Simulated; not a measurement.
# Cl12Ni4, a composed functional: a self-consistent calculation at fixed positions

Program: an electronic-structure code (development build), plane waves with its own PAW datasets. The cell is a known structure type with other elements put in, then strained and with its atoms displaced. It was generated, and needn't be a real material.

## Input

Lengths are in Å, energies in eV and positions fractional. Keys for the starting density, mixing and convergence are left out.

```yaml
crystal:
  lattice:
    - [10.630914, 0.005277, 0.005021]
    - [0.002811, 5.652597, 0.009731]
    - [0.002899, 0.010547, 6.139477]
  atoms:
    - { symbol: Cl, position: [0.579717, 0.230332, 0.596304] }
    - { symbol: Cl, position: [0.900952, 0.279939, 0.622306] }
    - { symbol: Cl, position: [0.089059, 0.767774, 0.402583] }
    - { symbol: Cl, position: [0.395997, 0.736864, 0.405028] }
    - { symbol: Ni, position: [0.243493, 0.964626, 0.257018] }
    - { symbol: Ni, position: [0.245225, 0.48505, 0.246521] }
    - { symbol: Ni, position: [0.776625, 0.015057, 0.751387] }
    - { symbol: Ni, position: [0.748066, 0.493829, 0.737029] }
    - { symbol: Cl, position: [0.411079, 0.261133, 0.066623] }
    - { symbol: Cl, position: [0.107813, 0.278643, 0.096264] }
    - { symbol: Cl, position: [0.887084, 0.765802, 0.90245] }
    - { symbol: Cl, position: [0.573515, 0.755805, 0.857639] }
    - { symbol: Cl, position: [0.26343, 0.209749, 0.58652] }
    - { symbol: Cl, position: [0.725837, 0.813483, 0.410255] }
    - { symbol: Cl, position: [0.242958, 0.77474, 0.964268] }
    - { symbol: Cl, position: [0.763008, 0.221486, 0.062954] }
kpoints:
  mp_grid: { grid: [2, 3, 3], shift: [0.5, 0.0, 0.5] }
magnetization:
  spin_polarized: false
scf:
  occupations: { method: methfessel_paxton, width: 0.0182 }
  lower_state_search: "off"
hamiltonian:
  pseudopotentials: { kind: paw }
  xc: { exchange: r2scan, correlation: pbe }
basis:
  ecutwfc: 500
```

## Result

- Free energy: -36389.0467 eV per cell, -2274.3154 eV per atom (its zero depends on the PAW datasets)
- Energy extrapolated to zero smearing: -36389.0470 eV per cell
- Valence electrons: 156
- k-points at the start of the run: 9
- Spin: not polarised

Electrons near each atom are the smooth valence density's integral over a sphere (radii in Å: Cl 1.28, Ni 1.38). The spheres may overlap, only waves up to 11 Å⁻¹ are summed, and the values aren't ionic charges.

| Atom | Electrons |
|---|---|
| Cl 1 | 6.08 |
| Cl 2 | 6.32 |
| Cl 3 | 6.22 |
| Cl 4 | 6.17 |
| Ni 5 | 17.72 |
| Ni 6 | 17.54 |
| Ni 7 | 17.82 |
| Ni 8 | 17.36 |
| Cl 9 | 6.10 |
| Cl 10 | 6.27 |
| Cl 11 | 6.30 |
| Cl 12 | 6.09 |
| Cl 13 | 6.11 |
| Cl 14 | 6.11 |
| Cl 15 | 6.26 |
| Cl 16 | 6.16 |

Long-wave Fourier components of the smooth valence density, as its integral over the cell times exp(-iG·r), in electrons:

| h k l | d, Å | Re | Im |
|---|---|---|---|
| 1 0 0 | 10.631 | 1.67 | -1.18 |
| 0 0 1 | 6.139 | -0.45 | 1.82 |
| 0 1 0 | 5.653 | 4.33 | -0.21 |
| 1 0 1 | 5.319 | -67.4 | -1.85 |
| 2 0 0 | 5.316 | -68.7 | 3.78 |
| 1 0 -1 | 5.314 | 71.1 | -0.92 |
| 1 1 0 | 4.993 | 6.16 | 1.58 |
| 1 -1 0 | 4.989 | -2.28 | 2.12 |
| 0 1 1 | 4.166 | 4.97 | -1.19 |
| 0 1 -1 | 4.151 | -7.42 | -2.04 |
| 2 0 1 | 4.021 | -9.20 | 5.62 |
| 2 0 -1 | 4.017 | 8.43 | -1.05 |
| 1 1 1 | 3.880 | 3.83 | 3.45 |
| 1 -1 -1 | 3.877 | -0.92 | -0.26 |

This state isn't known to be the ground state.
